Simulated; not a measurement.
# H4Fe8In4, RPBE: a self-consistent calculation at fixed positions

Program: an electronic-structure code (development build), plane waves with its own PAW datasets. The cell is a known structure type with other elements put in, at an estimated volume. It was generated, and needn't be a real material.

## Input

Lengths are in Å, energies in eV and positions fractional. Keys for the starting density, mixing and convergence are left out.

```yaml
crystal:
  lattice:
    - [11.13138353, 0.0, 0.0]
    - [0.0, 4.8250112, 0.0]
    - [0.0, 0.0, 3.46004099]
  atoms:
    - { symbol: H, position: [0.26, 0.213, 0.0] }
    - { symbol: H, position: [0.76, 0.213, 0.0] }
    - { symbol: H, position: [0.01, 0.787, 0.5] }
    - { symbol: H, position: [0.51, 0.787, 0.5] }
    - { symbol: Fe, position: [0.318, 0.018, 0.0], spin: 4.0 }
    - { symbol: Fe, position: [0.818, 0.018, 0.0], spin: 4.0 }
    - { symbol: Fe, position: [0.068, 0.982, 0.5], spin: 4.0 }
    - { symbol: Fe, position: [0.568, 0.982, 0.5], spin: 4.0 }
    - { symbol: Fe, position: [0.181, 0.478, 0.0], spin: -4.0 }
    - { symbol: Fe, position: [0.681, 0.478, 0.0], spin: -4.0 }
    - { symbol: Fe, position: [0.431, 0.522, 0.5], spin: -4.0 }
    - { symbol: Fe, position: [0.931, 0.522, 0.5], spin: -4.0 }
    - { symbol: In, position: [0.0, 0.26438, 0.0] }
    - { symbol: In, position: [0.5, 0.26438, 0.0] }
    - { symbol: In, position: [0.25, 0.73562, 0.5] }
    - { symbol: In, position: [0.75, 0.73562, 0.5] }
kpoints:
  mp_grid: { grid: [2, 4, 5], shift: [0.0, 0.5, 0.0] }
magnetization:
  spin_polarized: true
scf:
  occupations: { method: fermi_dirac, width: 0.099 }
hamiltonian:
  pseudopotentials: { kind: paw }
  xc: rpbe
basis:
  ecutwfc: 420
```

## Result

- Free energy: -58340.1072 eV per cell, -3646.2567 eV per atom (its zero depends on the PAW datasets)
- Energy extrapolated to zero smearing: -58339.8676 eV per cell
- Valence electrons: 184
- k-points at the start of the run: 12
- Spin: collinear
- Total spin moment of the cell: about -14.8 μB

Electrons near each atom are the smooth valence density's integral over a sphere (radii in Å: H 0.66, Fe 1.40, In 1.40). The spheres may overlap, only waves up to 11 Å⁻¹ are summed, and the values aren't ionic charges. The spin moments are the program's own, from other spheres that don't overlap.

| Atom | Electrons | Spin moment, μB |
|---|---|---|
| H 1 | 1.24 | 0.01 |
| H 2 | 1.24 | 0.01 |
| H 3 | 1.24 | 0.01 |
| H 4 | 1.24 | 0.01 |
| Fe 5 | 16.43 | -0.98 |
| Fe 6 | 16.43 | -0.98 |
| Fe 7 | 16.43 | -0.98 |
| Fe 8 | 16.43 | -0.98 |
| Fe 9 | 16.17 | -1.67 |
| Fe 10 | 16.17 | -1.67 |
| Fe 11 | 16.17 | -1.67 |
| Fe 12 | 16.17 | -1.67 |
| In 13 | 12.45 | 0.03 |
| In 14 | 12.45 | 0.03 |
| In 15 | 12.45 | 0.03 |
| In 16 | 12.45 | 0.03 |

Long-wave Fourier components of the smooth valence density, as its integral over the cell times exp(-iG·r), in electrons:

| h k l | d, Å | Re | Im |
|---|---|---|---|
| 0 1 0 | 4.825 | -2.67 | 0.00 |
| 2 1 0 | 3.646 | -0.57 | -23.7 |
| 2 -1 0 | 3.646 | 0.57 | 23.7 |
| 2 0 1 | 2.938 | -32.2 | 0.00 |
| 2 0 -1 | 2.938 | -32.2 | 0.00 |
| 0 1 1 | 2.812 | 0.00 | -41.9 |
| 0 1 -1 | 2.812 | 0.00 | -41.9 |
| 4 0 0 | 2.783 | 17.9 | -0.95 |
| 2 1 1 | 2.510 | -3.40 | 61.3 |
| 2 1 -1 | 2.510 | -3.40 | 61.3 |
| 2 -1 1 | 2.510 | -3.40 | 61.3 |
| 2 -1 -1 | 2.510 | -3.40 | 61.3 |
| 0 2 0 | 2.413 | 50.6 | 0.00 |
| 4 1 0 | 2.411 | -0.61 | -77.7 |

This state isn't known to be the ground state.
